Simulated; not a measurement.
# F6Rb2Th, PBE: a self-consistent calculation at fixed positions

Program: an electronic-structure code (development build), plane waves with its own PAW datasets. The cell is strained, with displaced atoms. It was generated, and needn't be a real material.

## Input

Lengths are in Å, energies in eV and positions fractional. Keys for the starting density, mixing and convergence are left out.

```yaml
crystal:
  lattice:
    - [3.43641, 5.994081, -0.043465]
    - [-3.4502, 6.002042, -0.191309]
    - [0.082663, -0.075787, 3.959569]
  atoms:
    - { symbol: F, position: [0.204213, 0.812207, 0.523059] }
    - { symbol: F, position: [0.750694, 0.998879, 0.465312] }
    - { symbol: F, position: [0.984185, 0.265931, 0.551935] }
    - { symbol: Rb, position: [0.337673, 0.331683, 0.495249] }
    - { symbol: Rb, position: [0.670236, 0.677349, 0.464185] }
    - { symbol: F, position: [0.649713, 0.369637, 0.948292] }
    - { symbol: F, position: [0.354066, 0.010712, 0.974216] }
    - { symbol: F, position: [0.033682, 0.645709, 0.9717] }
    - { symbol: Th, position: [0.990717, 0.976933, 0.92738] }
kpoints:
  mp_grid: { grid: [3, 3, 5], shift: [0.5, 0.5, 0.0] }
magnetization:
  spin_polarized: false
scf:
  occupations: { method: gaussian, width: 0.0392 }
  lower_state_search: "off"
hamiltonian:
  pseudopotentials: { kind: paw }
  xc: pbe
basis:
  ecutwfc: 420
```

## Result

- Free energy: -24632.3588 eV per cell, -2736.9288 eV per atom (its zero depends on the PAW datasets)
- Energy extrapolated to zero smearing: -24632.3588 eV per cell
- Valence electrons: 72
- k-points at the start of the run: 23
- Spin: not polarised

Electrons near each atom are the smooth valence density's integral over a sphere (radii in Å: F 0.96, Rb 1.40, Th 1.40). The spheres may overlap, only waves up to 11 Å⁻¹ are summed, and the values aren't ionic charges.

| Atom | Electrons |
|---|---|
| F 1 | 6.78 |
| F 2 | 6.72 |
| F 3 | 6.68 |
| Rb 4 | 7.49 |
| Rb 5 | 7.50 |
| F 6 | 6.67 |
| F 7 | 6.66 |
| F 8 | 6.73 |
| Th 9 | 8.55 |

Long-wave Fourier components of the smooth valence density, as its integral over the cell times exp(-iG·r), in electrons:

| h k l | d, Å | Re | Im |
|---|---|---|---|
| 1 1 0 | 5.995 | 6.64 | 1.44 |
| 0 1 0 | 5.971 | 8.27 | 0.72 |
| 1 0 0 | 5.966 | 8.30 | 0.33 |
| 0 0 1 | 3.955 | -5.68 | 6.83 |
| 1 2 0 | 3.458 | -0.27 | -0.82 |
| 2 1 0 | 3.454 | 4.96 | 5.71 |
| 1 -1 0 | 3.441 | 0.15 | -7.04 |
| 0 1 -1 | 3.385 | -2.47 | 0.35 |
| 1 1 -1 | 3.361 | 0.61 | -3.30 |
| 1 0 1 | 3.323 | 2.53 | 2.23 |
| 1 0 -1 | 3.270 | -1.67 | -5.83 |
| 1 1 1 | 3.244 | 4.46 | 5.25 |
| 0 1 1 | 3.215 | 1.60 | 1.20 |
| 2 2 0 | 2.997 | -4.63 | 0.80 |

This state isn't known to be the ground state.
